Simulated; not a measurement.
# Ca3CeSi6Ag2, r2SCAN: a self-consistent calculation at fixed positions

Program: an electronic-structure code (development build), plane waves with its own PAW datasets. The cell is a crystal's, with a point defect. It was generated, and needn't be a real material.

## Input

Lengths are in Å, energies in eV and positions fractional. Keys for the starting density, mixing and convergence are left out.

```yaml
crystal:
  lattice:
    - [-4.295537, 7.14401, -0.192591]
    - [4.113663, -0.220792, 4.368947]
    - [3.964869, 6.952953, -0.224404]
  atoms:
    - { symbol: Ca, position: [0.239728, 0.491759, 0.753409] }
    - { symbol: Ca, position: [0.754525, 0.508091, 0.244057] }
    - { symbol: Ca, position: [0.249568, 0.495368, 0.250019] }
    - { symbol: Ce, position: [0.750156, 0.498842, 0.7503] }
    - { symbol: Si, position: [0.837498, 0.009343, 0.315856] }
    - { symbol: Si, position: [0.159588, 0.996705, 0.68261] }
    - { symbol: Si, position: [0.672908, 0.996602, 0.157042] }
    - { symbol: Si, position: [0.317334, 0.99751, 0.840852] }
    - { symbol: Si, position: [0.163657, 0.993453, 0.161361] }
    - { symbol: Si, position: [0.836361, 0.999335, 0.835866] }
    - { symbol: Ag, position: [0.660821, 0.989826, 0.673027] }
    - { symbol: Ag, position: [0.324059, 0.994349, 0.337678] }
kpoints:
  mp_grid: { grid: [3, 4, 3], shift: [0.0, 0.0, 0.5] }
magnetization:
  spin_polarized: false
scf:
  occupations: { method: fermi_dirac, width: 0.016 }
  lower_state_search: standard
hamiltonian:
  pseudopotentials: { kind: paw }
  xc: r2scan
basis:
  ecutwfc: 500
```

## Result

- Free energy: -31102.4101 eV per cell, -2591.8675 eV per atom (its zero depends on the PAW datasets)
- Energy extrapolated to zero smearing: -31102.4034 eV per cell
- Valence electrons: 104
- k-points at the start of the run: 19
- Spin: not polarised

Electrons near each atom are the smooth valence density's integral over a sphere (radii in Å: Ca 1.40, Ce 1.40, Si 1.40, Ag 1.40). The spheres may overlap, only waves up to 11 Å⁻¹ are summed, and the values aren't ionic charges.

| Atom | Electrons |
|---|---|
| Ca 1 | 8.44 |
| Ca 2 | 8.43 |
| Ca 3 | 8.41 |
| Ce 4 | 9.25 |
| Si 5 | 3.52 |
| Si 6 | 3.62 |
| Si 7 | 3.60 |
| Si 8 | 3.65 |
| Si 9 | 3.61 |
| Si 10 | 3.65 |
| Ag 11 | 18.38 |
| Ag 12 | 18.39 |

Long-wave Fourier components of the smooth valence density, as its integral over the cell times exp(-iG·r), in electrons:

| h k l | d, Å | Re | Im |
|---|---|---|---|
| 1 0 1 | 7.034 | -15.2 | 0.36 |
| 1 -1 0 | 5.654 | -12.6 | -0.69 |
| 0 0 1 | 5.559 | -12.3 | 1.28 |
| 1 0 0 | 5.535 | -12.1 | -0.15 |
| 0 1 1 | 5.361 | -13.1 | -0.66 |
| 0 1 0 | 4.379 | 15.3 | 1.38 |
| 1 -1 -1 | 4.127 | 26.2 | 1.04 |
| 2 -1 1 | 3.829 | 25.2 | 0.03 |
| 1 -1 1 | 3.819 | -13.4 | 0.10 |
| 1 0 2 | 3.714 | 25.4 | -0.12 |
| 2 0 1 | 3.692 | 26.0 | 2.07 |
| 2 -1 0 | 3.635 | 4.64 | -0.55 |
| 1 1 1 | 3.624 | -12.8 | -0.98 |
| 1 1 2 | 3.564 | 25.6 | 0.39 |

This state isn't known to be the ground state.
